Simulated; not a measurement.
# KS2B, r2SCAN: a self-consistent calculation at fixed positions

Program: an electronic-structure code (development build), plane waves with its own PAW datasets. The cell is a known structure type with other elements put in, then strained and with its atoms displaced. It was generated, and needn't be a real material.

## Input

Lengths are in Å, energies in eV and positions fractional. Keys for the starting density, mixing and convergence are left out.

```yaml
crystal:
  lattice:
    - [3.387246, 0.023935, -0.001797]
    - [-1.672895, 2.972009, -0.009804]
    - [-1.690895, 0.953945, 8.022667]
  atoms:
    - { symbol: K, position: [0.517486, 0.518047, 0.497162] }
    - { symbol: S, position: [0.24427, 0.719807, 0.791554] }
    - { symbol: S, position: [0.754368, 0.284137, 0.205656] }
    - { symbol: B, position: [0.982135, 0.984374, 0.998531] }
kpoints:
  mp_grid: { grid: [6, 6, 3], shift: [0.0, 0.5, 0.0] }
magnetization:
  spin_polarized: false
scf:
  occupations: { method: gaussian, width: 0.0133 }
  lower_state_search: "off"
hamiltonian:
  pseudopotentials: { kind: paw }
  xc: r2scan
basis:
  ecutwfc: 500
```

## Result

- Free energy: -3508.2855 eV per cell, -877.0714 eV per atom (its zero depends on the PAW datasets)
- Energy extrapolated to zero smearing: -3508.2854 eV per cell
- Valence electrons: 24
- k-points at the start of the run: 54
- Spin: not polarised

Electrons near each atom are the smooth valence density's integral over a sphere (radii in Å: K 1.40, S 1.32, B 1.15). The spheres may overlap, only waves up to 11 Å⁻¹ are summed, and the values aren't ionic charges.

| Atom | Electrons |
|---|---|
| K 1 | 7.91 |
| S 2 | 5.11 |
| S 3 | 5.11 |
| B 4 | 1.87 |

Long-wave Fourier components of the smooth valence density, as the integral over the cell of the density times exp(-iG·r), in electrons:

| h k l | d, Å | Re | Im |
|---|---|---|---|
| 0 0 1 | 8.025 | -2.49 | -0.09 |
| 0 0 2 | 4.013 | 1.17 | 0.14 |
| 0 1 0 | 2.964 | -4.94 | 0.68 |
| 1 0 0 | 2.940 | -3.72 | 0.65 |
| 1 -1 -1 | 2.906 | -4.38 | 0.07 |
| 0 1 1 | 2.891 | 1.06 | -0.33 |
| 1 0 -1 | 2.881 | 1.23 | -0.49 |
| 1 -1 0 | 2.847 | 1.15 | -0.05 |
| 0 1 -1 | 2.681 | 9.02 | -0.60 |
| 0 0 3 | 2.675 | -6.53 | -0.29 |
| 1 0 1 | 2.654 | 9.19 | -0.26 |
| 1 -1 -2 | 2.630 | 8.95 | -0.15 |
| 1 0 -2 | 2.529 | -5.35 | 0.71 |
| 0 1 2 | 2.528 | -4.61 | 0.41 |

This state isn't known to be the ground state.
